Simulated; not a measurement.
# Y2Tb2N12, r2SCAN: a self-consistent calculation at fixed positions

Program: an electronic-structure code (development build), plane waves with its own PAW datasets. The cell is a known structure type with other elements put in, at an estimated volume. It was generated, and needn't be a real material.

## Input

Lengths are in Å, energies in eV and positions fractional. Keys for the starting density, mixing and convergence are left out.

```yaml
crystal:
  lattice:
    - [5.162036, 0.0, 0.0]
    - [0.0, 5.162036, 0.0]
    - [0.0, 0.0, 7.553111]
  atoms:
    - { symbol: "Y", position: [0.0, 0.0, 0.5] }
    - { symbol: "Y", position: [0.0, 0.0, 0.0] }
    - { symbol: Tb, position: [0.5, 0.5, 0.75] }
    - { symbol: Tb, position: [0.5, 0.5, 0.25] }
    - { symbol: "N", position: [0.2103, 0.255, 0.3184] }
    - { symbol: "N", position: [0.745, 0.2103, 0.8184] }
    - { symbol: "N", position: [0.7897, 0.745, 0.3184] }
    - { symbol: "N", position: [0.255, 0.7897, 0.8184] }
    - { symbol: "N", position: [0.7897, 0.745, 0.6816] }
    - { symbol: "N", position: [0.255, 0.7897, 0.1816] }
    - { symbol: "N", position: [0.2103, 0.255, 0.6816] }
    - { symbol: "N", position: [0.745, 0.2103, 0.1816] }
    - { symbol: "N", position: [0.344, 0.6769, 0.5] }
    - { symbol: "N", position: [0.3231, 0.344, 0.0] }
    - { symbol: "N", position: [0.656, 0.3231, 0.5] }
    - { symbol: "N", position: [0.6769, 0.656, 0.0] }
kpoints:
  mp_grid: { grid: [4, 4, 3], shift: [0.5, 0.5, 0.5] }
magnetization:
  spin_polarized: false
scf:
  occupations: { method: methfessel_paxton, width: 0.0391 }
hamiltonian:
  pseudopotentials: { kind: paw }
  xc: r2scan
basis:
  ecutwfc: 500
```

## Result

- Free energy: -32210.2697 eV per cell, -2013.1419 eV per atom (its zero depends on the PAW datasets)
- Energy extrapolated to zero smearing: -32210.2684 eV per cell
- Valence electrons: 120
- k-points at the start of the run: 8
- Spin: not polarised

Electrons near each atom are the smooth valence density's integral over a sphere (radii in Å: Y 1.40, Tb 1.40, N 1.02). The spheres may overlap, only waves up to 11 Å⁻¹ are summed, and the values aren't ionic charges.

| Atom | Electrons |
|---|---|
| Y 1 | 9.23 |
| Y 2 | 9.23 |
| Tb 3 | 18.07 |
| Tb 4 | 18.07 |
| N 5 | 4.55 |
| N 6 | 4.55 |
| N 7 | 4.55 |
| N 8 | 4.55 |
| N 9 | 4.55 |
| N 10 | 4.55 |
| N 11 | 4.55 |
| N 12 | 4.55 |
| N 13 | 4.47 |
| N 14 | 4.47 |
| N 15 | 4.47 |
| N 16 | 4.47 |

Long-wave Fourier components of the smooth valence density, as its integral over the cell times exp(-iG·r), in electrons:

| h k l | d, Å | Re | Im |
|---|---|---|---|
| 0 1 0 | 5.162 | -19.9 | 0.00 |
| 1 0 0 | 5.162 | -19.9 | 0.00 |
| 0 1 1 | 4.262 | 0.98 | 0.00 |
| 0 1 -1 | 4.262 | 0.98 | 0.00 |
| 1 0 1 | 4.262 | -0.98 | 0.00 |
| 1 0 -1 | 4.262 | -0.98 | 0.00 |
| 0 0 2 | 3.777 | -18.8 | 0.00 |
| 1 1 0 | 3.650 | 42.7 | 0.00 |
| 1 -1 0 | 3.650 | 42.7 | 0.00 |
| 1 1 1 | 3.287 | 1.00 | 0.00 |
| 1 1 -1 | 3.287 | 1.00 | 0.00 |
| 1 -1 1 | 3.287 | -1.00 | 0.00 |
| 1 -1 -1 | 3.287 | -1.00 | 0.00 |
| 0 1 2 | 3.048 | 25.7 | 0.00 |

This state isn't known to be the ground state.
